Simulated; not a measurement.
# SiPd2Yb, r2SCAN: a self-consistent calculation at fixed positions

Program: an electronic-structure code (development build), plane waves with its own PAW datasets. The cell is a known structure type with other elements put in, then strained and with its atoms displaced. It was generated, and needn't be a real material.

## Input

Lengths are in Å, energies in eV and positions fractional. Keys for the starting density, mixing and convergence are left out.

```yaml
crystal:
  lattice:
    - [0.125416, 3.157168, 3.173693]
    - [3.433281, 0.065256, 3.233853]
    - [3.424297, 3.208345, 0.074239]
  atoms:
    - { symbol: Si, position: [0.991482, 0.996372, 0.007092] }
    - { symbol: Pd, position: [0.270594, 0.230933, 0.249257] }
    - { symbol: Pd, position: [0.77217, 0.69763, 0.759262] }
    - { symbol: Yb, position: [0.485697, 0.519788, 0.506713] }
kpoints:
  mp_grid: { grid: [5, 5, 5], shift: [0.5, 0.5, 0.0] }
magnetization:
  spin_polarized: false
scf:
  occupations: { method: fermi_dirac, width: 0.0358 }
  lower_state_search: standard
hamiltonian:
  pseudopotentials: { kind: paw }
  xc: r2scan
basis:
  ecutwfc: 500
```

## Result

- Free energy: -28418.6512 eV per cell, -7104.6628 eV per atom (its zero depends on the PAW datasets)
- Energy extrapolated to zero smearing: -28418.6382 eV per cell
- Valence electrons: 64
- k-points at the start of the run: 63
- Spin: not polarised

Electrons near each atom are the smooth valence density's integral over a sphere (radii in Å: Si 1.40, Pd 1.40, Yb 1.40). The spheres may overlap, only waves up to 11 Å⁻¹ are summed, and the values aren't ionic charges.

| Atom | Electrons |
|---|---|
| Si 1 | 3.20 |
| Pd 2 | 17.43 |
| Pd 3 | 17.44 |
| Yb 4 | 22.32 |

Long-wave Fourier components of the smooth valence density, as its integral over the cell times exp(-iG·r), in electrons:

| h k l | d, Å | Re | Im |
|---|---|---|---|
| 1 1 1 | 3.821 | -14.9 | 1.61 |
| 0 1 0 | 3.721 | -19.3 | 1.71 |
| 0 0 1 | 3.709 | -15.8 | 0.67 |
| 1 0 0 | 3.634 | -16.3 | -1.57 |
| 0 1 1 | 3.362 | -6.13 | -7.96 |
| 1 1 0 | 3.165 | -5.99 | -2.68 |
| 1 0 1 | 3.149 | -5.85 | 4.74 |
| 1 2 1 | 2.353 | 31.3 | 2.43 |
| 1 1 2 | 2.340 | 32.3 | -0.96 |
| 1 0 -1 | 2.259 | 30.8 | -0.12 |
| 1 -1 0 | 2.258 | 29.5 | -3.29 |
| 2 1 1 | 2.236 | 30.6 | -1.04 |
| 0 1 -1 | 2.228 | 29.9 | 3.18 |
| 1 2 2 | 2.049 | -13.9 | 2.38 |

This state isn't known to be the ground state.
